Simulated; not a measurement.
# Sn2Sb2, PBE: a self-consistent calculation at fixed positions

Program: an electronic-structure code (development build), plane waves with its own PAW datasets. The cell is disordered. It was generated, and needn't be a real material.

## Input

Lengths are in Å, energies in eV and positions fractional. Keys for the starting density, mixing and convergence are left out.

```yaml
crystal:
  lattice:
    - [5.110584, 0.166975, -0.482029]
    - [0.268924, 3.905398, -0.39409]
    - [-0.64624, 0.16757, 4.589599]
  atoms:
    - { symbol: Sn, position: [0.267279, 0.362557, 0.623043] }
    - { symbol: Sn, position: [0.791861, 0.40276, 0.151974] }
    - { symbol: Sb, position: [0.703847, 0.832142, 0.656033] }
    - { symbol: Sb, position: [0.209548, 0.873013, 0.086075] }
kpoints:
  mp_grid: { grid: [4, 5, 4], shift: [0.0, 0.0, 0.5] }
magnetization:
  spin_polarized: false
scf:
  occupations: { method: fermi_dirac }
  lower_state_search: "off"
hamiltonian:
  pseudopotentials: { kind: paw }
  xc: pbe
basis:
  ecutwfc: 420
```

## Result

- Free energy: -25015.2793 eV per cell, -6253.8198 eV per atom (its zero depends on the PAW datasets)
- Energy extrapolated to zero smearing: -25015.2443 eV per cell
- Valence electrons: 58
- k-points at the start of the run: 40
- Spin: not polarised

Electrons near each atom are the smooth valence density's integral over a sphere (radii in Å: Sn 1.40, Sb 1.40). The spheres may overlap, only waves up to 11 Å⁻¹ are summed, and the values aren't ionic charges.

| Atom | Electrons |
|---|---|
| Sn 1 | 12.36 |
| Sn 2 | 12.38 |
| Sb 3 | 13.23 |
| Sb 4 | 13.22 |

Long-wave Fourier components of the smooth valence density, as its integral over the cell times exp(-iG·r), in electrons:

| h k l | d, Å | Re | Im |
|---|---|---|---|
| 1 0 0 | 4.975 | 1.27 | -0.43 |
| 0 0 1 | 4.508 | 1.99 | 2.38 |
| 0 1 0 | 3.906 | -1.77 | 3.76 |
| 1 0 -1 | 3.790 | 5.34 | 4.62 |
| 1 1 0 | 3.226 | -3.96 | -4.37 |
| 0 1 -1 | 3.026 | 5.48 | 0.68 |
| 1 0 1 | 3.020 | 5.79 | -7.43 |
| 1 -1 0 | 2.939 | 1.99 | -1.79 |
| 1 1 -1 | 2.890 | 30.3 | 3.64 |
| 0 1 1 | 2.883 | 0.17 | 4.90 |
| 1 -1 -1 | 2.577 | 0.81 | -29.2 |
| 2 0 0 | 2.487 | -25.2 | -2.87 |
| 2 0 -1 | 2.420 | -3.94 | 1.71 |
| 1 1 1 | 2.419 | 2.26 | -25.1 |

This state isn't known to be the ground state.
